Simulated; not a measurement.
# B16P15, r2SCAN: a self-consistent calculation at fixed positions

Program: an electronic-structure code (development build), plane waves with its own PAW datasets. The cell is a crystal's, with a point defect. It was generated, and needn't be a real material.

## Input

Lengths are in Å, energies in eV and positions fractional. Keys for the starting density, mixing and convergence are left out.

```yaml
crystal:
  lattice:
    - [-4.5806633, 4.5806633, 4.5806633]
    - [4.5806633, -4.5806633, 4.5806633]
    - [4.5806633, 4.5806633, -4.5806633]
  atoms:
    - { symbol: B, position: [0.0, 0.0, 0.0], spin: 0.25 }
    - { symbol: B, position: [0.0, 0.25, 0.75], spin: 0.25 }
    - { symbol: B, position: [0.0, 0.5, 0.5] }
    - { symbol: B, position: [0.0, 0.75, 0.25] }
    - { symbol: B, position: [0.25, 0.0, 0.75], spin: 0.25 }
    - { symbol: B, position: [0.25, 0.25, 0.5] }
    - { symbol: B, position: [0.25, 0.5, 0.25] }
    - { symbol: B, position: [0.25, 0.75, 0.0] }
    - { symbol: B, position: [0.5, 0.0, 0.5] }
    - { symbol: B, position: [0.5, 0.25, 0.25] }
    - { symbol: B, position: [0.5, 0.5, 0.0] }
    - { symbol: B, position: [0.5, 0.75, 0.75] }
    - { symbol: B, position: [0.75, 0.0, 0.25] }
    - { symbol: B, position: [0.75, 0.25, 0.0] }
    - { symbol: B, position: [0.75, 0.5, 0.75] }
    - { symbol: B, position: [0.75, 0.75, 0.5], spin: 0.25 }
    - { symbol: P, position: [0.25, 0.25, 0.25] }
    - { symbol: P, position: [0.25, 0.5, 0.0] }
    - { symbol: P, position: [0.25, 0.75, 0.75] }
    - { symbol: P, position: [0.25, 0.0, 0.5] }
    - { symbol: P, position: [0.5, 0.25, 0.0] }
    - { symbol: P, position: [0.5, 0.5, 0.75] }
    - { symbol: P, position: [0.5, 0.75, 0.5] }
    - { symbol: P, position: [0.5, 0.0, 0.25] }
    - { symbol: P, position: [0.75, 0.25, 0.75] }
    - { symbol: P, position: [0.75, 0.5, 0.5] }
    - { symbol: P, position: [0.75, 0.75, 0.25] }
    - { symbol: P, position: [0.75, 0.0, 0.0] }
    - { symbol: P, position: [0.0, 0.25, 0.5] }
    - { symbol: P, position: [0.0, 0.5, 0.25] }
    - { symbol: P, position: [0.0, 0.75, 0.0] }
kpoints:
  mp_grid: { grid: [3, 3, 3], shift: [0.5, 0.5, 0.5] }
magnetization:
  spin_polarized: true
scf:
  occupations: { method: fermi_dirac }
hamiltonian:
  pseudopotentials: { kind: paw }
  xc: r2scan
basis:
  ecutwfc: 500
total_charge: 2
```

## Result

- Free energy: -13917.8749 eV per cell, -448.9637 eV per atom (its zero depends on the PAW datasets)
- Energy extrapolated to zero smearing: -13917.7599 eV per cell
- Valence electrons: 121
- k-points at the start of the run: 4
- Spin: collinear, with every site's spin moment under 0.01 μB

Electrons near each atom are the smooth valence density's integral over a sphere (radii in Å: B 1.15, P 1.39). The spheres may overlap, only waves up to 11 Å⁻¹ are summed, and the values aren't ionic charges.

| Atom | Electrons |
|---|---|
| B 1 | 2.81 |
| B 2 | 2.81 |
| B 3 | 3.17 |
| B 4 | 3.17 |
| B 5 | 2.81 |
| B 6 | 3.17 |
| B 7 | 3.17 |
| B 8 | 3.17 |
| B 9 | 3.17 |
| B 10 | 3.17 |
| B 11 | 3.17 |
| B 12 | 3.17 |
| B 13 | 3.17 |
| B 14 | 3.17 |
| B 15 | 3.17 |
| B 16 | 2.81 |
| P 17 | 5.07 |
| P 18 | 5.07 |
| P 19 | 5.07 |
| P 20 | 5.07 |
| P 21 | 5.07 |
| P 22 | 5.07 |
| P 23 | 5.07 |
| P 24 | 5.07 |
| P 25 | 5.07 |
| P 26 | 5.07 |
| P 27 | 5.07 |
| P 28 | 5.07 |
| P 29 | 5.07 |
| P 30 | 5.07 |
| P 31 | 5.07 |

Long-wave Fourier components of the smooth valence density, as its integral over the cell times exp(-iG·r), in electrons:

| h k l | d, Å | Re | Im |
|---|---|---|---|
| 0 0 1 | 6.478 | 0.00 | -4.03 |
| 0 1 0 | 6.478 | -4.03 | 0.00 |
| 0 1 -1 | 6.478 | 0.00 | 4.03 |
| 1 0 0 | 6.478 | -4.03 | 0.00 |
| 1 0 -1 | 6.478 | 0.00 | 4.03 |
| 1 -1 0 | 6.478 | -4.03 | 0.00 |
| 1 1 -1 | 4.581 | 0.00 | 3.23 |
| 1 -1 1 | 4.581 | 0.00 | -3.23 |
| 1 -1 -1 | 4.581 | 0.00 | 3.23 |
| 0 1 1 | 3.740 | -0.15 | -2.61 |
| 0 1 -2 | 3.740 | 2.61 | -0.15 |
| 0 2 -1 | 3.740 | -0.15 | 2.61 |
| 1 0 1 | 3.740 | -0.15 | -2.61 |
| 1 0 -2 | 3.740 | 2.61 | -0.15 |

This state isn't known to be the ground state.
